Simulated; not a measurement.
# Yb4Ge4Ir2, PBE: a self-consistent calculation at fixed positions

Program: an electronic-structure code (development build), plane waves with its own PAW datasets. The cell matches entry 1537049 of the Crystallography Open Database, at 1.044 times its volume per atom.

## Input

Lengths are in Å, energies in eV and positions fractional. Keys for the starting density, mixing and convergence are left out.

```yaml
crystal:
  lattice:
    - [0.0, 4.289163, 0.0]
    - [5.209791, -2.144581, 0.0]
    - [-0.614239, 2.144581, -9.161116]
  atoms:
    - { symbol: Yb, position: [0.189, 0.26226, 0.88426] }
    - { symbol: Yb, position: [0.811, 0.73774, 0.11574] }
    - { symbol: Ge, position: [0.35428, 0.26256, 0.554] }
    - { symbol: Ge, position: [0.64572, 0.73744, 0.446] }
    - { symbol: Ge, position: [0.4773, 0.8403, 0.8857] }
    - { symbol: Ge, position: [0.5227, 0.1597, 0.1143] }
    - { symbol: Ir, position: [0.27258, 0.88199, 0.33683] }
    - { symbol: Ir, position: [0.72742, 0.11801, 0.66317] }
    - { symbol: Yb, position: [0.00833, 0.68697, 0.67031] }
    - { symbol: Yb, position: [0.99167, 0.31303, 0.32969] }
kpoints:
  mp_grid: { grid: [5, 4, 2], shift: [0.0, 0.5, 0.5] }
magnetization:
  spin_polarized: false
scf:
  occupations: { method: fermi_dirac }
  lower_state_search: "off"
hamiltonian:
  pseudopotentials: { kind: paw }
  xc: pbe
basis:
  ecutwfc: 420
```

## Result

- Free energy: -96238.2622 eV per cell, -9623.8262 eV per atom (its zero depends on the PAW datasets)
- Energy extrapolated to zero smearing: -96237.9905 eV per cell
- Valence electrons: 186
- k-points at the start of the run: 20
- Spin: not polarised

Electrons near each atom are the smooth valence density's integral over a sphere (radii in Å: Yb 1.40, Ge 1.40, Ir 1.40). The spheres may overlap, only waves up to 11 Å⁻¹ are summed, and the values aren't ionic charges.

| Atom | Electrons |
|---|---|
| Yb 1 | 22.09 |
| Yb 2 | 22.09 |
| Ge 3 | 13.18 |
| Ge 4 | 13.18 |
| Ge 5 | 13.12 |
| Ge 6 | 13.12 |
| Ir 7 | 16.09 |
| Ir 8 | 16.09 |
| Yb 9 | 22.10 |
| Yb 10 | 22.10 |

Long-wave Fourier components of the smooth valence density, as its integral over the cell times exp(-iG·r), in electrons:

| h k l | d, Å | Re | Im |
|---|---|---|---|
| 0 0 1 | 9.161 | -9.48 | 0.00 |
| 0 1 0 | 5.198 | 12.9 | 0.00 |
| 0 1 -1 | 4.657 | 1.59 | 0.00 |
| 0 0 2 | 4.581 | -7.97 | 0.00 |
| 0 1 1 | 4.397 | 10.3 | 0.00 |
| 1 0 0 | 3.896 | 12.7 | 0.00 |
| 1 -1 1 | 3.896 | 12.7 | 0.00 |
| 1 0 1 | 3.855 | 2.33 | 0.00 |
| 1 -1 0 | 3.855 | 2.32 | 0.00 |
| 0 1 -2 | 3.557 | -19.2 | 0.00 |
| 1 0 -1 | 3.365 | -20.8 | 0.00 |
| 1 -1 2 | 3.365 | -20.8 | 0.00 |
| 0 1 2 | 3.328 | 17.9 | 0.00 |
| 1 0 2 | 3.288 | 14.1 | 0.00 |

This state isn't known to be the ground state.
